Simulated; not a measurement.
# AlP, r2SCAN: a self-consistent calculation at fixed positions

Program: an electronic-structure code (development build), plane waves with its own PAW datasets. The cell matches entry 1011301 of the Crystallography Open Database, at 1.057 times its volume per atom.

## Input

Lengths are in Å, energies in eV and positions fractional. Keys for the starting density, mixing and convergence are left out.

```yaml
crystal:
  lattice:
    - [0.0, 2.760481, 2.760481]
    - [2.760481, 0.0, 2.760481]
    - [2.760481, 2.760481, 0.0]
  atoms:
    - { symbol: Al, position: [0.0, 0.0, 0.0] }
    - { symbol: P, position: [0.25, 0.25, 0.25] }
kpoints:
  mp_grid: { grid: [6, 6, 6], shift: [0.0, 0.0, 0.0] }
magnetization:
  spin_polarized: false
scf:
  occupations: { method: gaussian, width: 0.0141 }
  lower_state_search: "off"
hamiltonian:
  pseudopotentials: { kind: paw }
  xc: r2scan
basis:
  ecutwfc: 500
```

## Result

- Free energy: -1301.0539 eV per cell, -650.5270 eV per atom (its zero depends on the PAW datasets)
- Energy extrapolated to zero smearing: -1301.0539 eV per cell
- Valence electrons: 8
- k-points at the start of the run: 16
- Spin: not polarised

Electrons near each atom are the smooth valence density's integral over a sphere (radii in Å: Al 1.40, P 1.39). The spheres may overlap, only waves up to 11 Å⁻¹ are summed, and the values aren't ionic charges.

| Atom | Electrons |
|---|---|
| Al 1 | 2.23 |
| P 2 | 4.75 |

Long-wave Fourier components of the smooth valence density, as its integral over the cell times exp(-iG·r), in electrons:

| h k l | d, Å | Re | Im |
|---|---|---|---|
| 0 0 1 | 3.188 | 0.59 | -2.13 |
| 0 1 0 | 3.188 | 0.59 | -2.13 |
| 1 0 0 | 3.188 | 0.59 | -2.13 |
| 1 1 1 | 3.188 | 0.59 | 2.13 |
| 0 1 1 | 2.760 | -1.18 | 0.00 |
| 1 0 1 | 2.760 | -1.18 | 0.00 |
| 1 1 0 | 2.760 | -1.18 | 0.00 |
| 0 1 -1 | 1.952 | 0.09 | 0.00 |
| 1 0 -1 | 1.952 | 0.09 | 0.00 |
| 1 1 2 | 1.952 | 0.09 | 0.00 |
| 1 -1 0 | 1.952 | 0.09 | 0.00 |
| 1 2 1 | 1.952 | 0.09 | 0.00 |
| 2 1 1 | 1.952 | 0.09 | 0.00 |
| 0 1 2 | 1.665 | -0.21 | -0.17 |

This state isn't known to be the ground state.
